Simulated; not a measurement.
# Te2NaF6Mo, PBE with spin-orbit coupling: a self-consistent calculation at fixed positions

Program: an electronic-structure code (development build), plane waves with its own PAW datasets. The cell is a known structure type with other elements put in, at an estimated volume. It was generated, and needn't be a real material.

## Input

Lengths are in Å, energies in eV and positions fractional. Keys for the starting density, mixing and convergence are left out.

```yaml
crystal:
  lattice:
    - [0.0, 4.225421, 4.225421]
    - [4.225421, 0.0, 4.225421]
    - [4.225421, 4.225421, 0.0]
  atoms:
    - { symbol: Te, position: [0.25, 0.25, 0.25] }
    - { symbol: Te, position: [0.75, 0.75, 0.75] }
    - { symbol: Na, position: [0.5, 0.5, 0.5] }
    - { symbol: F, position: [0.76, 0.24, 0.24] }
    - { symbol: F, position: [0.24, 0.76, 0.24] }
    - { symbol: F, position: [0.24, 0.76, 0.76] }
    - { symbol: F, position: [0.76, 0.24, 0.76] }
    - { symbol: F, position: [0.24, 0.24, 0.76] }
    - { symbol: F, position: [0.76, 0.76, 0.24] }
    - { symbol: Mo, position: [0.0, 0.0, 0.0] }
kpoints:
  mp_grid: { grid: [4, 4, 4], shift: [0.0, 0.0, 0.0] }
magnetization:
  noncollinear: true
  spin_orbit: true
scf:
  occupations: { method: methfessel_paxton, width: 0.0996 }
hamiltonian:
  pseudopotentials: { kind: paw_fr }
  xc: pbe
basis:
  ecutwfc: 420
```

## Result

- Free energy: -25256.7228 eV per cell, -2525.6723 eV per atom (its zero depends on the PAW datasets)
- Energy extrapolated to zero smearing: -25256.7233 eV per cell
- Valence electrons: 97
- k-points at the start of the run: 8
- Spin: spinor wavefunctions, with every site's spin moment under 0.01 μB

Electrons near each atom are the smooth valence density's integral over a sphere (radii in Å: Te 1.40, Na 1.40, F 0.96, Mo 1.40). The spheres may overlap, only waves up to 11 Å⁻¹ are summed, and the values aren't ionic charges.

| Atom | Electrons |
|---|---|
| Te 1 | 13.81 |
| Te 2 | 13.81 |
| Na 3 | 8.59 |
| F 4 | 6.68 |
| F 5 | 6.68 |
| F 6 | 6.68 |
| F 7 | 6.68 |
| F 8 | 6.68 |
| F 9 | 6.68 |
| Mo 10 | 12.74 |

Long-wave Fourier components of the smooth valence density, as its integral over the cell times exp(-iG·r), in electrons:

| h k l | d, Å | Re | Im |
|---|---|---|---|
| 0 0 1 | 4.879 | 5.22 | 0.00 |
| 0 1 0 | 4.879 | 5.22 | 0.00 |
| 1 0 0 | 4.879 | 5.22 | 0.00 |
| 1 1 1 | 4.879 | 5.22 | 0.00 |
| 0 1 1 | 4.225 | 6.13 | 0.00 |
| 1 0 1 | 4.225 | 6.13 | 0.00 |
| 1 1 0 | 4.225 | 6.13 | 0.00 |
| 0 1 -1 | 2.988 | 22.0 | 0.00 |
| 1 0 -1 | 2.988 | 22.0 | 0.00 |
| 1 1 2 | 2.988 | 22.0 | 0.00 |
| 1 2 1 | 2.988 | 22.0 | 0.00 |
| 1 -1 0 | 2.988 | 22.0 | 0.00 |
| 2 1 1 | 2.988 | 22.0 | 0.00 |
| 0 1 2 | 2.548 | -0.48 | 0.00 |

This state isn't known to be the ground state.
